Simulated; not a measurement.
# Hg8F4Cr4, PBE: a self-consistent calculation at fixed positions

Program: an electronic-structure code (development build), plane waves with its own PAW datasets. The cell is a known structure type with other elements put in, at an estimated volume. It was generated, and needn't be a real material.

## Input

Lengths are in Å, energies in eV and positions fractional. Keys for the starting density, mixing and convergence are left out.

```yaml
crystal:
  lattice:
    - [0.0, 5.59975291, 0.0]
    - [1.98216131, -2.79987645, 5.27076765]
    - [7.25459359, 0.0, -5.27076765]
  atoms:
    - { symbol: Hg, position: [0.5, 0.5, 0.5] }
    - { symbol: Hg, position: [0.0, 0.5, 0.0] }
    - { symbol: Hg, position: [0.594, 0.0, 0.75] }
    - { symbol: Hg, position: [0.406, 0.0, 0.25] }
    - { symbol: F, position: [0.738, 0.164, 0.964] }
    - { symbol: F, position: [0.574, 0.836, 0.536] }
    - { symbol: F, position: [0.262, 0.836, 0.036] }
    - { symbol: F, position: [0.426, 0.164, 0.464] }
    - { symbol: Cr, position: [0.47, 0.376, 0.146], spin: 3.0 }
    - { symbol: Cr, position: [0.094, 0.624, 0.354], spin: 3.0 }
    - { symbol: Cr, position: [0.53, 0.624, 0.854], spin: 3.0 }
    - { symbol: Cr, position: [0.906, 0.376, 0.646], spin: 3.0 }
    - { symbol: Hg, position: [0.244, 0.094, 0.894] }
    - { symbol: Hg, position: [0.15, 0.906, 0.606] }
    - { symbol: Hg, position: [0.756, 0.906, 0.106] }
    - { symbol: Hg, position: [0.85, 0.094, 0.394] }
kpoints:
  mp_grid: { grid: [4, 4, 2], shift: [0.0, 0.0, 0.0] }
magnetization:
  spin_polarized: true
scf:
  occupations: { method: gaussian, width: 0.244 }
hamiltonian:
  pseudopotentials: { kind: paw }
  xc: pbe
basis:
  ecutwfc: 420
```

## Result

- Free energy: -127224.4702 eV per cell, -7951.5294 eV per atom (its zero depends on the PAW datasets)
- Energy extrapolated to zero smearing: -127224.3825 eV per cell
- Valence electrons: 244
- k-points at the start of the run: 20 (the crystal's symmetry wasn't imposed)
- Spin: collinear

Electrons near each atom are the smooth valence density's integral over a sphere (radii in Å: Hg 1.40, F 0.96, Cr 1.40). The spheres may overlap, only waves up to 11 Å⁻¹ are summed, and the values aren't ionic charges. The spin moments are the program's own, from other spheres that don't overlap.

| Atom | Electrons | Spin moment, μB |
|---|---|---|
| Hg 1 | 19.03 | 0.00 |
| Hg 2 | 19.03 | 0.00 |
| Hg 3 | 19.32 | 0.00 |
| Hg 4 | 19.32 | 0.00 |
| F 5 | 6.89 | 0.00 |
| F 6 | 6.89 | 0.00 |
| F 7 | 6.89 | 0.00 |
| F 8 | 6.89 | 0.00 |
| Cr 9 | 13.08 | 3.60 |
| Cr 10 | 13.08 | -3.60 |
| Cr 11 | 13.08 | -3.60 |
| Cr 12 | 13.08 | 3.60 |
| Hg 13 | 18.90 | 0.02 |
| Hg 14 | 18.90 | -0.02 |
| Hg 15 | 18.90 | -0.02 |
| Hg 16 | 18.90 | 0.02 |

Long-wave Fourier components of the smooth valence density, as its integral over the cell times exp(-iG·r), in electrons:

| h k l | d, Å | Re | Im |
|---|---|---|---|
| 0 1 0 | 5.429 | 35.3 | 0.00 |
| 1 0 0 | 4.977 | -22.5 | 0.00 |
| 1 -1 0 | 4.977 | -22.5 | 0.00 |
| 1 0 -1 | 4.560 | 2.10 | 0.00 |
| 1 -1 1 | 4.560 | -2.10 | 0.00 |
| 0 0 2 | 4.323 | 25.0 | 0.00 |
| 1 0 1 | 4.103 | 2.70 | 0.00 |
| 1 -1 -1 | 4.103 | -2.70 | 0.00 |
| 0 1 -2 | 3.928 | -40.7 | 0.00 |
| 1 0 -2 | 3.480 | 8.45 | 0.00 |
| 1 -1 2 | 3.480 | 8.45 | 0.00 |
| 1 1 -1 | 3.091 | -60.6 | 0.00 |
| 1 -2 1 | 3.091 | 60.6 | 0.00 |
| 1 0 2 | 3.083 | 25.3 | 0.00 |

This state isn't known to be the ground state.
